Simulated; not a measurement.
# Ca2Mo2O8, PBE: a self-consistent calculation at fixed positions

Program: an electronic-structure code (development build), plane waves with its own PAW datasets. The cell is strained, with displaced atoms. It was generated, and needn't be a real material.

## Input

Lengths are in Å, energies in eV and positions fractional. Keys for the starting density, mixing and convergence are left out.

```yaml
crystal:
  lattice:
    - [-2.61505131, 5.50272297, 2.57652609]
    - [2.52503786, -5.52094398, 2.61208353]
    - [2.61362679, 5.52027802, -2.61496445]
  atoms:
    - { symbol: Ca, position: [0.61392413, 0.25279694, 0.86741347] }
    - { symbol: Ca, position: [0.38455365, 0.74292239, 0.13546559] }
    - { symbol: Mo, position: [0.12181648, 0.25240343, 0.37692509] }
    - { symbol: Mo, position: [0.87394112, 0.7428857, 0.62112439] }
    - { symbol: O, position: [0.17454523, 0.11538096, 0.86612508] }
    - { symbol: O, position: [0.75506851, 0.38307443, 0.55546413] }
    - { symbol: O, position: [0.82391605, 0.88123239, 0.12803447] }
    - { symbol: O, position: [0.25073867, 0.62212543, 0.44732227] }
    - { symbol: O, position: [0.04401239, 0.32215196, 0.71552939] }
    - { symbol: O, position: [0.39739432, 0.17767284, 0.21656633] }
    - { symbol: O, position: [0.95992353, 0.67612266, 0.27951285] }
    - { symbol: O, position: [0.6081803, 0.82793171, 0.7867242] }
kpoints:
  mp_grid: { grid: [4, 5, 4], shift: [0.0, 0.0, 0.0] }
magnetization:
  spin_polarized: false
scf:
  occupations: { method: tetrahedron }
  lower_state_search: "off"
hamiltonian:
  pseudopotentials: { kind: paw }
  xc: pbe
basis:
  ecutwfc: 420
```

## Result

- Free energy: -18093.1666 eV per cell, -1507.7639 eV per atom (its zero depends on the PAW datasets)
- Valence electrons: 96
- k-points at the start of the run: 42
- Spin: not polarised

Electrons near each atom are the smooth valence density's integral over a sphere (radii in Å: Ca 1.40, Mo 1.40, O 0.95). The spheres may overlap, only waves up to 11 Å⁻¹ are summed, and the values aren't ionic charges.

| Atom | Electrons |
|---|---|
| Ca 1 | 8.55 |
| Ca 2 | 8.55 |
| Mo 3 | 14.58 |
| Mo 4 | 14.64 |
| O 5 | 5.92 |
| O 6 | 5.95 |
| O 7 | 5.92 |
| O 8 | 5.93 |
| O 9 | 5.68 |
| O 10 | 5.66 |
| O 11 | 5.68 |
| O 12 | 5.67 |

Long-wave Fourier components of the smooth valence density, as the integral over the cell of the density times exp(-iG·r), in electrons:

| h k l | d, Å | Re | Im |
|---|---|---|---|
| 1 -1 1 | 5.511 | 1.97 | 0.11 |
| 0 1 -1 | 4.707 | 10.5 | -0.17 |
| 1 0 0 | 4.682 | 10.5 | 0.18 |
| 1 -1 0 | 4.657 | 7.11 | 0.05 |
| 0 0 1 | 4.656 | -7.51 | -0.02 |
| 1 0 -1 | 3.684 | -1.02 | 0.12 |
| 0 1 0 | 3.619 | -0.69 | 0.09 |
| 0 1 -2 | 3.069 | -27.9 | -0.42 |
| 2 -1 0 | 3.056 | 27.7 | 0.10 |
| 1 -2 1 | 3.032 | 27.3 | -0.60 |
| 1 0 1 | 3.018 | -27.2 | 0.24 |
| 1 -2 2 | 3.009 | -5.49 | -0.23 |
| 2 -2 1 | 2.989 | 7.70 | 0.34 |
| 2 -1 1 | 2.989 | -5.63 | -0.01 |

This state isn't known to be the ground state.
